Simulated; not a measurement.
# Si2Mo6, a composed functional: a self-consistent calculation at fixed positions

Program: an electronic-structure code (development build), plane waves with its own PAW datasets. The cell is a known structure type with other elements put in, at an estimated volume. It was generated, and needn't be a real material.

## Input

Lengths are in Å, energies in eV and positions fractional. Keys for the starting density, mixing and convergence are left out.

```yaml
crystal:
  lattice:
    - [4.887136, 0.0, 0.0]
    - [0.0, 4.887136, 0.0]
    - [0.0, 0.0, 4.887136]
  atoms:
    - { symbol: Si, position: [0.0, 0.0, 0.0] }
    - { symbol: Si, position: [0.5, 0.5, 0.5] }
    - { symbol: Mo, position: [0.25, 0.0, 0.5] }
    - { symbol: Mo, position: [0.5, 0.75, 0.0] }
    - { symbol: Mo, position: [0.75, 0.0, 0.5] }
    - { symbol: Mo, position: [0.5, 0.25, 0.0] }
    - { symbol: Mo, position: [0.0, 0.5, 0.75] }
    - { symbol: Mo, position: [0.0, 0.5, 0.25] }
kpoints:
  mp_grid: { grid: [2, 2, 2], shift: [0, 0, 0] }
magnetization:
  spin_polarized: false
scf:
  occupations: { method: fermi_dirac }
hamiltonian:
  pseudopotentials: { kind: paw }
  xc:
    exchange: pbe
    correlation: pbe
    exx: { coeff: 0.173, omega: 0.294 }
basis:
  ecutwfc: 420
```

## Result

The hybrid ran on the mesh above. Its free energy and density were then corrected to a 4×4×4 mesh, by adding the change that a PBE run showed between the two meshes.

- Free energy: -31019.2444 eV per cell, -3877.4056 eV per atom (its zero depends on the PAW datasets)
- Valence electrons: 92
- k-points at the start of the run: 4
- Spin: not polarised

Electrons near each atom are the smooth valence density's integral over a sphere (radii in Å: Si 1.40, Mo 1.40). The spheres may overlap, only waves up to 11 Å⁻¹ are summed, and the values aren't ionic charges.

| Atom | Electrons |
|---|---|
| Si 1 | 3.76 |
| Si 2 | 3.76 |
| Mo 3 | 13.00 |
| Mo 4 | 13.00 |
| Mo 5 | 13.00 |
| Mo 6 | 13.00 |
| Mo 7 | 13.00 |
| Mo 8 | 13.00 |

Long-wave Fourier components of the smooth valence density, as its integral over the cell times exp(-iG·r), in electrons:

| h k l | d, Å | Re | Im |
|---|---|---|---|
| 0 1 1 | 3.456 | -14.6 | 0.00 |
| 0 1 -1 | 3.456 | -14.6 | 0.00 |
| 1 0 1 | 3.456 | -14.6 | 0.00 |
| 1 0 -1 | 3.456 | -14.6 | 0.00 |
| 1 1 0 | 3.456 | -14.6 | 0.00 |
| 1 -1 0 | 3.456 | -14.6 | 0.00 |
| 0 0 2 | 2.444 | 13.0 | 0.00 |
| 0 2 0 | 2.444 | 13.0 | 0.00 |
| 2 0 0 | 2.444 | 13.0 | 0.00 |
| 0 1 2 | 2.186 | 20.0 | 0.00 |
| 0 1 -2 | 2.186 | 20.0 | 0.00 |
| 0 2 1 | 2.186 | -20.0 | 0.00 |
| 0 2 -1 | 2.186 | -20.0 | 0.00 |
| 1 0 2 | 2.186 | -20.0 | 0.00 |

This state isn't known to be the ground state.
